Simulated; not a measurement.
# Ca4H4I4, a composed functional: a self-consistent calculation at fixed positions

Program: an electronic-structure code (development build), plane waves with its own PAW datasets. The cell is strained, with displaced atoms. It was generated, and needn't be a real material.

## Input

Lengths are in Å, energies in eV and positions fractional. Keys for the starting density, mixing and convergence are left out.

```yaml
crystal:
  lattice:
    - [8.39931, 0.004076, 0.00107]
    - [0.002038, 4.198026, 0.002976]
    - [0.001175, 0.006535, 9.224358]
  atoms:
    - { symbol: Ca, position: [0.994882, 0.472925, 0.161702] }
    - { symbol: Ca, position: [0.49728, 0.51141, 0.16538] }
    - { symbol: Ca, position: [0.248558, 0.004531, 0.842941] }
    - { symbol: Ca, position: [0.744655, 0.010134, 0.833733] }
    - { symbol: H, position: [0.001551, 0.005106, 0.999652] }
    - { symbol: H, position: [0.502527, 0.014162, 0.999168] }
    - { symbol: H, position: [0.250377, 0.478588, 0.005323] }
    - { symbol: H, position: [0.741164, 0.49926, 0.005275] }
    - { symbol: I, position: [0.998159, 0.485335, 0.668277] }
    - { symbol: I, position: [0.498514, 0.513174, 0.673127] }
    - { symbol: I, position: [0.254298, 0.985288, 0.325107] }
    - { symbol: I, position: [0.756685, 0.993355, 0.321654] }
kpoints:
  mp_grid: { grid: [2, 4, 2], shift: [0.5, 0.0, 0.5] }
magnetization:
  spin_polarized: false
scf:
  occupations: { method: cold, width: 0.0635 }
  lower_state_search: "off"
hamiltonian:
  pseudopotentials: { kind: paw }
  xc: { exchange: r2scan, correlation: pbesol }
basis:
  ecutwfc: 500
```

## Result

- Free energy: -37531.3540 eV per cell, -3127.6128 eV per atom (its zero depends on the PAW datasets)
- Energy extrapolated to zero smearing: -37531.3540 eV per cell
- Valence electrons: 112
- k-points at the start of the run: 8
- Spin: not polarised

Electrons near each atom are the smooth valence density's integral over a sphere (radii in Å: Ca 1.40, H 0.66, I 1.40). The spheres may overlap, only waves up to 11 Å⁻¹ are summed, and the values aren't ionic charges.

| Atom | Electrons |
|---|---|
| Ca 1 | 8.25 |
| Ca 2 | 8.25 |
| Ca 3 | 8.24 |
| Ca 4 | 8.24 |
| H 5 | 0.63 |
| H 6 | 0.63 |
| H 7 | 0.63 |
| H 8 | 0.62 |
| I 9 | 15.14 |
| I 10 | 15.15 |
| I 11 | 15.15 |
| I 12 | 15.15 |

Long-wave Fourier components of the smooth valence density, as its integral over the cell times exp(-iG·r), in electrons:

| h k l | d, Å | Re | Im |
|---|---|---|---|
| 0 0 1 | 9.224 | -6.41 | -0.73 |
| 1 0 0 | 8.399 | -0.04 | 0.16 |
| 1 0 1 | 6.211 | -0.53 | -0.55 |
| 1 0 -1 | 6.210 | -0.46 | 0.44 |
| 0 0 2 | 4.612 | -39.9 | -1.14 |
| 2 0 0 | 4.200 | 0.07 | 2.26 |
| 0 1 0 | 4.198 | 0.13 | 0.01 |
| 1 0 2 | 4.043 | 1.64 | -1.75 |
| 1 0 -2 | 4.042 | 0.00 | -0.61 |
| 0 1 1 | 3.823 | 2.49 | -22.3 |
| 2 0 1 | 3.822 | 1.18 | 19.8 |
| 2 0 -1 | 3.822 | -3.05 | -22.0 |
| 0 1 -1 | 3.819 | -0.57 | 19.1 |
| 1 1 0 | 3.757 | 0.95 | -3.74 |

This state isn't known to be the ground state.
